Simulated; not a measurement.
# Cl8Pa2, LDA: a self-consistent calculation at fixed positions

Program: an electronic-structure code (development build), plane waves with its own PAW datasets. The cell is strained, with displaced atoms. It was generated, and needn't be a real material.

## Input

Lengths are in Å, energies in eV and positions fractional. Keys for the starting density, mixing and convergence are left out.

```yaml
crystal:
  lattice:
    - [-4.093992, 4.346867, 3.80577]
    - [4.04261, -4.10801, 3.480769]
    - [4.265969, 4.279987, -3.538305]
  atoms:
    - { symbol: Cl, position: [0.35572, 0.802535, 0.572502] }
    - { symbol: Cl, position: [0.795656, 0.730139, 0.428248] }
    - { symbol: Cl, position: [0.738124, 0.806104, 0.952378] }
    - { symbol: Cl, position: [0.776561, 0.336208, 0.059698] }
    - { symbol: Cl, position: [0.646032, 0.213773, 0.442352] }
    - { symbol: Cl, position: [0.200727, 0.643983, 0.932219] }
    - { symbol: Cl, position: [0.25045, 0.211038, 0.063479] }
    - { symbol: Cl, position: [0.208472, 0.262612, 0.549707] }
    - { symbol: Pa, position: [0.151408, 0.889161, 0.265134] }
    - { symbol: Pa, position: [0.887266, 0.129423, 0.756104] }
kpoints:
  mp_grid: { grid: [3, 4, 3], shift: [0.5, 0.5, 0.0] }
magnetization:
  spin_polarized: false
scf:
  occupations: { method: fermi_dirac }
  lower_state_search: "off"
hamiltonian:
  pseudopotentials: { kind: paw }
  xc: lda
basis:
  ecutwfc: 420
```

## Result

- Free energy: -34928.1018 eV per cell, -3492.8102 eV per atom (its zero depends on the PAW datasets)
- Energy extrapolated to zero smearing: -34927.8103 eV per cell
- Valence electrons: 82
- k-points at the start of the run: 18
- Spin: not polarised

Electrons near each atom are the smooth valence density's integral over a sphere (radii in Å: Cl 1.28, Pa 1.40). The spheres may overlap, only waves up to 11 Å⁻¹ are summed, and the values aren't ionic charges.

| Atom | Electrons |
|---|---|
| Cl 1 | 6.20 |
| Cl 2 | 6.20 |
| Cl 3 | 6.18 |
| Cl 4 | 6.18 |
| Cl 5 | 6.19 |
| Cl 6 | 6.22 |
| Cl 7 | 6.24 |
| Cl 8 | 6.25 |
| Pa 9 | 9.64 |
| Pa 10 | 9.61 |

Long-wave Fourier components of the smooth valence density, as its integral over the cell times exp(-iG·r), in electrons:

| h k l | d, Å | Re | Im |
|---|---|---|---|
| 0 0 1 | 6.103 | -0.32 | -0.51 |
| 1 -1 0 | 5.856 | -0.17 | 0.01 |
| 1 0 0 | 5.741 | 10.8 | -1.25 |
| 1 0 -1 | 5.515 | 10.6 | 0.27 |
| 0 1 0 | 5.429 | 12.0 | -1.52 |
| 0 1 -1 | 5.388 | -9.75 | -0.08 |
| 1 -1 1 | 4.304 | -19.8 | 1.64 |
| 1 -1 -1 | 4.151 | 19.5 | 3.21 |
| 1 1 -1 | 3.638 | 1.16 | 0.19 |
| 1 0 1 | 3.503 | 1.26 | 1.93 |
| 2 -1 0 | 3.429 | 1.60 | 1.38 |
| 0 1 1 | 3.388 | -1.19 | -0.75 |
| 0 1 -2 | 3.359 | 1.43 | -1.01 |
| 1 0 -2 | 3.350 | 0.72 | -0.48 |

This state isn't known to be the ground state.
